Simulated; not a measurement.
# RhTiP2, a composed functional: a self-consistent calculation at fixed positions

Program: an electronic-structure code (development build), plane waves with its own PAW datasets. The cell is a known structure type with other elements put in, at an estimated volume. It was generated, and needn't be a real material.

## Input

Lengths are in Å, energies in eV and positions fractional. Keys for the starting density, mixing and convergence are left out.

```yaml
crystal:
  lattice:
    - [3.521842, 0.0, 0.0]
    - [-1.760921, 3.050008, 0.0]
    - [-1.760921, 1.016669, 5.558761]
  atoms:
    - { symbol: Rh, position: [0.0, 0.0, 0.0] }
    - { symbol: Ti, position: [0.5, 0.5, 0.5] }
    - { symbol: P, position: [0.25, 0.75, 0.75] }
    - { symbol: P, position: [0.75, 0.25, 0.25] }
kpoints:
  mp_grid: { grid: [6, 6, 3], shift: [0.5, 0.5, 0.5] }
magnetization:
  spin_polarized: false
scf:
  occupations: { method: fermi_dirac, width: 0.0181 }
  lower_state_search: "off"
hamiltonian:
  pseudopotentials: { kind: paw }
  xc: { exchange: rpw86, correlation: pbe }
basis:
  ecutwfc: 420
```

## Result

- Free energy: -10506.6907 eV per cell, -2626.6727 eV per atom (its zero depends on the PAW datasets)
- Energy extrapolated to zero smearing: -10506.6876 eV per cell
- Valence electrons: 39
- k-points at the start of the run: 33
- Spin: not polarised

Electrons near each atom are the smooth valence density's integral over a sphere (radii in Å: Rh 1.40, Ti 1.40, P 1.39). The spheres may overlap, only waves up to 11 Å⁻¹ are summed, and the values aren't ionic charges.

| Atom | Electrons |
|---|---|
| Rh 1 | 16.44 |
| Ti 2 | 11.18 |
| P 3 | 4.92 |
| P 4 | 4.92 |

Long-wave Fourier components of the smooth valence density, as its integral over the cell times exp(-iG·r), in electrons:

| h k l | d, Å | Re | Im |
|---|---|---|---|
| 0 0 1 | 5.559 | 4.54 | 0.00 |
| 1 0 0 | 3.000 | 3.45 | 0.00 |
| 0 1 0 | 3.000 | 3.45 | 0.00 |
| 1 -1 -1 | 3.000 | 3.46 | 0.00 |
| 1 0 -1 | 2.864 | 14.1 | 0.00 |
| 0 1 1 | 2.864 | 14.1 | 0.00 |
| 1 -1 0 | 2.864 | 14.1 | 0.00 |
| 0 0 2 | 2.779 | 13.9 | 0.00 |
| 1 0 1 | 2.462 | 17.0 | 0.00 |
| 0 1 -1 | 2.462 | 17.0 | 0.00 |
| 1 -1 -2 | 2.462 | 17.0 | 0.00 |
| 1 0 -2 | 2.251 | 2.44 | 0.00 |
| 0 1 2 | 2.251 | 2.44 | 0.00 |
| 1 -1 1 | 2.251 | 2.44 | 0.00 |

This state isn't known to be the ground state.
